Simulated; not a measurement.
# Tb4Co4Sb4, r2SCAN: a self-consistent calculation at fixed positions

Program: an electronic-structure code (development build), plane waves with its own PAW datasets. The cell is a known structure type with other elements put in, then strained and with its atoms displaced. It was generated, and needn't be a real material.

## Input

Lengths are in Å, energies in eV and positions fractional. Keys for the starting density, mixing and convergence are left out.

```yaml
crystal:
  lattice:
    - [7.359051, 0.005561, 0.005459]
    - [0.003386, 4.49494, 0.00057]
    - [0.005762, 0.000987, 7.784677]
  atoms:
    - { symbol: Tb, position: [0.960843, 0.233754, 0.65194] }
    - { symbol: Tb, position: [0.488959, 0.718585, 0.165092] }
    - { symbol: Tb, position: [0.517771, 0.243172, 0.828038] }
    - { symbol: Tb, position: [0.009729, 0.747852, 0.331938] }
    - { symbol: Co, position: [0.213866, 0.247291, 0.129111] }
    - { symbol: Co, position: [0.303686, 0.712227, 0.65157] }
    - { symbol: Co, position: [0.691174, 0.266286, 0.349566] }
    - { symbol: Co, position: [0.791288, 0.738528, 0.875731] }
    - { symbol: Sb, position: [0.309844, 0.276032, 0.410636] }
    - { symbol: Sb, position: [0.20379, 0.789449, 0.903392] }
    - { symbol: Sb, position: [0.81601, 0.273932, 0.104625] }
    - { symbol: Sb, position: [0.682783, 0.758793, 0.590573] }
kpoints:
  mp_grid: { grid: [3, 4, 3], shift: [0.5, 0.0, 0.5] }
magnetization:
  spin_polarized: false
scf:
  occupations: { method: fermi_dirac }
  lower_state_search: standard
hamiltonian:
  pseudopotentials: { kind: paw }
  xc: r2scan
basis:
  ecutwfc: 500
```

## Result

- Free energy: -86330.2656 eV per cell, -7194.1888 eV per atom (its zero depends on the PAW datasets)
- Energy extrapolated to zero smearing: -86329.9456 eV per cell
- Valence electrons: 204
- k-points at the start of the run: 19
- Spin: not polarised

Electrons near each atom are the smooth valence density's integral over a sphere (radii in Å: Tb 1.40, Co 1.39, Sb 1.40). The spheres may overlap, only waves up to 11 Å⁻¹ are summed, and the values aren't ionic charges.

| Atom | Electrons |
|---|---|
| Tb 1 | 16.84 |
| Tb 2 | 16.87 |
| Tb 3 | 16.86 |
| Tb 4 | 16.84 |
| Co 5 | 16.71 |
| Co 6 | 16.90 |
| Co 7 | 16.94 |
| Co 8 | 16.64 |
| Sb 9 | 13.34 |
| Sb 10 | 13.49 |
| Sb 11 | 13.50 |
| Sb 12 | 13.34 |

Long-wave Fourier components of the smooth valence density, as its integral over the cell times exp(-iG·r), in electrons:

| h k l | d, Å | Re | Im |
|---|---|---|---|
| 0 0 1 | 7.785 | 1.19 | -1.32 |
| 1 0 0 | 7.359 | -5.01 | 2.73 |
| 1 0 1 | 5.352 | -8.46 | -4.01 |
| 1 0 -1 | 5.344 | -2.72 | 0.47 |
| 0 1 0 | 4.495 | -6.95 | -0.66 |
| 0 1 1 | 3.893 | -17.7 | 7.66 |
| 0 0 2 | 3.892 | -20.2 | -2.12 |
| 0 1 -1 | 3.892 | 22.3 | -3.33 |
| 1 1 0 | 3.838 | 10.5 | -0.81 |
| 1 -1 0 | 3.833 | -0.18 | -0.46 |
| 2 0 0 | 3.679 | -25.0 | 5.00 |
| 1 1 1 | 3.444 | -4.76 | -5.03 |
| 1 0 2 | 3.443 | -10.4 | -2.12 |
| 1 1 -1 | 3.441 | -4.83 | -8.08 |

This state isn't known to be the ground state.
